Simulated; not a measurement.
# Cr4B2, PBE: a self-consistent calculation at fixed positions

Program: an electronic-structure code (development build), plane waves with its own PAW datasets. The cell matches entry 1009055 of the Crystallography Open Database, at 1.047 times its volume per atom.

## Input

Lengths are in Å, energies in eV and positions fractional. Keys for the starting density, mixing and convergence are left out.

```yaml
crystal:
  lattice:
    - [-2.63236989, 2.63236989, 2.19118774]
    - [2.63236989, -2.63236989, 2.19118774]
    - [2.63236989, 2.63236989, -2.19118774]
  atoms:
    - { symbol: Cr, position: [0.667, 0.167, 0.834], spin: 3, spin_axis: [0.30581, 0.91743, -0.25456] }
    - { symbol: Cr, position: [0.167, 0.333, 0.5], spin: 3, spin_axis: [-0.74453, -0.24818, 0.61975] }
    - { symbol: Cr, position: [0.333, 0.833, 0.166], spin: 3, spin_axis: [0.30581, 0.91743, -0.25456] }
    - { symbol: Cr, position: [0.833, 0.667, 0.5], spin: 3, spin_axis: [-0.74453, -0.24818, 0.61975] }
    - { symbol: B, position: [0.25, 0.25, 0.0] }
    - { symbol: B, position: [0.75, 0.75, 0.0] }
kpoints:
  mp_grid: { grid: [5, 5, 5], shift: [0.0, 0.0, 0.0] }
magnetization:
  noncollinear: true
  spin_orbit: false
scf:
  occupations: { method: methfessel_paxton, width: 0.014 }
hamiltonian:
  pseudopotentials: { kind: paw }
  xc: pbe
basis:
  ecutwfc: 420
```

## Result

- Free energy: -13824.8245 eV per cell, -2304.1374 eV per atom (its zero depends on the PAW datasets)
- Energy extrapolated to zero smearing: -13824.8245 eV per cell
- Valence electrons: 62
- k-points at the start of the run: 18
- Spin: spinor wavefunctions, with every site's spin moment under 0.01 μB

Electrons near each atom are the smooth valence density's integral over a sphere (radii in Å: Cr 1.40, B 1.15). The spheres may overlap, only waves up to 11 Å⁻¹ are summed, and the values aren't ionic charges.

| Atom | Electrons |
|---|---|
| Cr 1 | 13.90 |
| Cr 2 | 13.90 |
| Cr 3 | 13.90 |
| Cr 4 | 13.90 |
| B 5 | 3.08 |
| B 6 | 3.08 |

Long-wave Fourier components of the smooth valence density, as its integral over the cell times exp(-iG·r), in electrons:

| h k l | d, Å | Re | Im |
|---|---|---|---|
| 0 0 1 | 3.723 | -6.99 | 0.00 |
| 1 -1 0 | 3.723 | -6.99 | 0.00 |
| 1 -1 1 | 2.632 | -15.0 | 0.00 |
| 1 -1 -1 | 2.632 | -15.0 | 0.00 |
| 1 1 -1 | 2.191 | 27.3 | 0.00 |
| 0 1 1 | 2.074 | 20.3 | 0.00 |
| 0 1 -2 | 2.074 | -20.3 | 0.00 |
| 1 0 1 | 2.074 | -20.3 | 0.00 |
| 1 0 -2 | 2.074 | 20.3 | 0.00 |
| 1 -2 0 | 2.074 | -20.3 | 0.00 |
| 1 -2 1 | 2.074 | 20.3 | 0.00 |
| 2 -1 0 | 2.074 | 20.3 | 0.00 |
| 2 -1 -1 | 2.074 | -20.3 | 0.00 |
| 0 2 -1 | 1.888 | -6.88 | 0.00 |

This state isn't known to be the ground state.
